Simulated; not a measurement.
# PbGe4O9, r2SCAN: a self-consistent calculation at fixed positions

Program: an electronic-structure code (development build), plane waves with its own PAW datasets. The cell is disordered. It was generated, and needn't be a real material.

## Input

Lengths are in Å, energies in eV and positions fractional. Keys for the starting density, mixing and convergence are left out.

```yaml
crystal:
  lattice:
    - [5.468706, -0.364404, -0.031204]
    - [-0.727385, 5.775347, -0.458559]
    - [-0.974663, -1.980136, 5.836334]
  atoms:
    - { symbol: Pb, position: [0.83616, 0.466218, 0.718858] }
    - { symbol: Ge, position: [0.116285, 0.160058, 0.881063] }
    - { symbol: O, position: [0.394569, 0.957984, 0.012033] }
    - { symbol: O, position: [0.842155, 0.36424, 0.285119] }
    - { symbol: Ge, position: [0.41318, 0.34322, 0.322242] }
    - { symbol: Ge, position: [0.522175, 0.622801, 0.065662] }
    - { symbol: O, position: [0.343149, 0.717857, 0.680839] }
    - { symbol: Ge, position: [0.702003, 0.841747, 0.541287] }
    - { symbol: O, position: [0.123698, 0.547118, 0.193968] }
    - { symbol: O, position: [0.044215, 0.134203, 0.40669] }
    - { symbol: O, position: [0.139271, 0.846222, 0.48523] }
    - { symbol: O, position: [0.316581, 0.374534, 0.676667] }
    - { symbol: O, position: [0.964671, 0.803232, 0.14049] }
    - { symbol: O, position: [0.537224, 0.132189, 0.82206] }
kpoints:
  mp_grid: { grid: [4, 4, 3], shift: [0.0, 0.0, 0.0] }
magnetization:
  spin_polarized: false
scf:
  occupations: { method: fermi_dirac }
  lower_state_search: "off"
hamiltonian:
  pseudopotentials: { kind: paw }
  xc: r2scan
basis:
  ecutwfc: 500
```

## Result

- Free energy: -34215.0018 eV per cell, -2443.9287 eV per atom (its zero depends on the PAW datasets)
- Energy extrapolated to zero smearing: -34214.8597 eV per cell
- Valence electrons: 124
- k-points at the start of the run: 26
- Spin: not polarised

Electrons near each atom are the smooth valence density's integral over a sphere (radii in Å: Pb 1.40, Ge 1.40, O 0.95). The spheres may overlap, only waves up to 11 Å⁻¹ are summed, and the values aren't ionic charges.

| Atom | Electrons |
|---|---|
| Pb 1 | 11.89 |
| Ge 2 | 12.57 |
| O 3 | 5.38 |
| O 4 | 5.34 |
| Ge 5 | 12.65 |
| Ge 6 | 12.58 |
| O 7 | 5.33 |
| Ge 8 | 12.60 |
| O 9 | 5.34 |
| O 10 | 5.29 |
| O 11 | 5.29 |
| O 12 | 5.44 |
| O 13 | 5.35 |
| O 14 | 5.39 |

Long-wave Fourier components of the smooth valence density, as its integral over the cell times exp(-iG·r), in electrons:

| h k l | d, Å | Re | Im |
|---|---|---|---|
| 0 0 1 | 5.647 | -1.90 | 2.66 |
| 0 1 0 | 5.240 | -9.21 | -2.12 |
| 1 0 0 | 5.237 | -5.04 | -6.83 |
| 0 1 -1 | 4.978 | -4.22 | -10.1 |
| 1 0 -1 | 4.374 | -2.06 | -9.89 |
| 1 -1 0 | 4.312 | 18.6 | 1.96 |
| 1 -1 1 | 3.694 | -4.29 | -8.30 |
| 1 1 -1 | 3.528 | -11.9 | -5.21 |
| 1 0 1 | 3.464 | -7.20 | -6.99 |
| 1 1 0 | 3.298 | -3.53 | -9.33 |
| 0 1 1 | 3.241 | 1.01 | 6.17 |
| 1 -1 -1 | 3.210 | 0.42 | 5.04 |
| 0 1 -2 | 3.057 | -10.6 | 9.07 |
| 0 2 -1 | 2.861 | -0.84 | -30.4 |

This state isn't known to be the ground state.
